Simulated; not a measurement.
# Ru3B2Ce, r2SCAN with spin-orbit coupling: a self-consistent calculation at fixed positions

Program: an electronic-structure code (development build), plane waves with its own PAW datasets. The cell is strained, with displaced atoms. It was generated, and needn't be a real material.

## Input

Lengths are in Å, energies in eV and positions fractional. Keys for the starting density, mixing and convergence are left out.

```yaml
crystal:
  lattice:
    - [5.5359326, 0.03586055, -0.07482212]
    - [-2.73691017, 4.64453968, 0.11601352]
    - [-0.04049086, 0.04911709, 2.98483844]
  atoms:
    - { symbol: Ru, position: [0.49550289, 0.00527627, 0.49711342] }
    - { symbol: Ru, position: [0.49742734, 0.48695863, 0.49956016] }
    - { symbol: Ru, position: [0.00122067, 0.48829882, 0.49565176] }
    - { symbol: B, position: [0.33830962, 0.66864765, 0.99136595] }
    - { symbol: B, position: [0.67148506, 0.33171767, 0.01592123] }
    - { symbol: Ce, position: [0.99344489, 0.99651152, 0.01738792] }
kpoints:
  mp_grid: { grid: [4, 4, 6], shift: [0.5, 0.5, 0.0] }
magnetization:
  noncollinear: true
  spin_orbit: true
scf:
  occupations: { method: fermi_dirac, width: 0.0533 }
hamiltonian:
  pseudopotentials: { kind: paw_fr }
  xc: r2scan
basis:
  ecutwfc: 500
```

## Result

- Free energy: -24543.9107 eV per cell, -4090.6518 eV per atom (its zero depends on the PAW datasets)
- Energy extrapolated to zero smearing: -24543.8914 eV per cell
- Valence electrons: 66
- k-points at the start of the run: 48
- Spin: spinor wavefunctions, with every site's spin moment under 0.01 μB

Electrons near each atom are the smooth valence density's integral over a sphere (radii in Å: Ru 1.40, B 1.15, Ce 1.40). The spheres may overlap, only waves up to 11 Å⁻¹ are summed, and the values aren't ionic charges.

| Atom | Electrons |
|---|---|
| Ru 1 | 15.71 |
| Ru 2 | 15.64 |
| Ru 3 | 15.62 |
| B 4 | 3.20 |
| B 5 | 3.33 |
| Ce 6 | 9.50 |

Long-wave Fourier components of the smooth valence density, as its integral over the cell times exp(-iG·r), in electrons:

| h k l | d, Å | Re | Im |
|---|---|---|---|
| 1 0 0 | 4.788 | -7.23 | -0.27 |
| 1 -1 0 | 4.730 | -7.22 | -0.37 |
| 0 1 0 | 4.660 | -7.09 | -2.26 |
| 0 0 1 | 2.983 | -21.6 | -1.04 |
| 2 -1 0 | 2.767 | -2.84 | 2.13 |
| 1 1 0 | 2.725 | -2.90 | 0.48 |
| 1 -2 0 | 2.693 | -2.88 | -0.94 |
| 1 -1 -1 | 2.570 | 10.6 | 0.45 |
| 0 1 1 | 2.551 | 10.2 | 1.39 |
| 1 0 -1 | 2.539 | 10.1 | 0.97 |
| 1 0 1 | 2.524 | 10.3 | 0.21 |
| 1 -1 1 | 2.478 | 9.72 | 0.49 |
| 0 1 -1 | 2.475 | 10.0 | 1.77 |
| 2 0 0 | 2.394 | 24.3 | 0.80 |

This state isn't known to be the ground state. An open f shell has many self-consistent states, and a run often ends in a higher one.
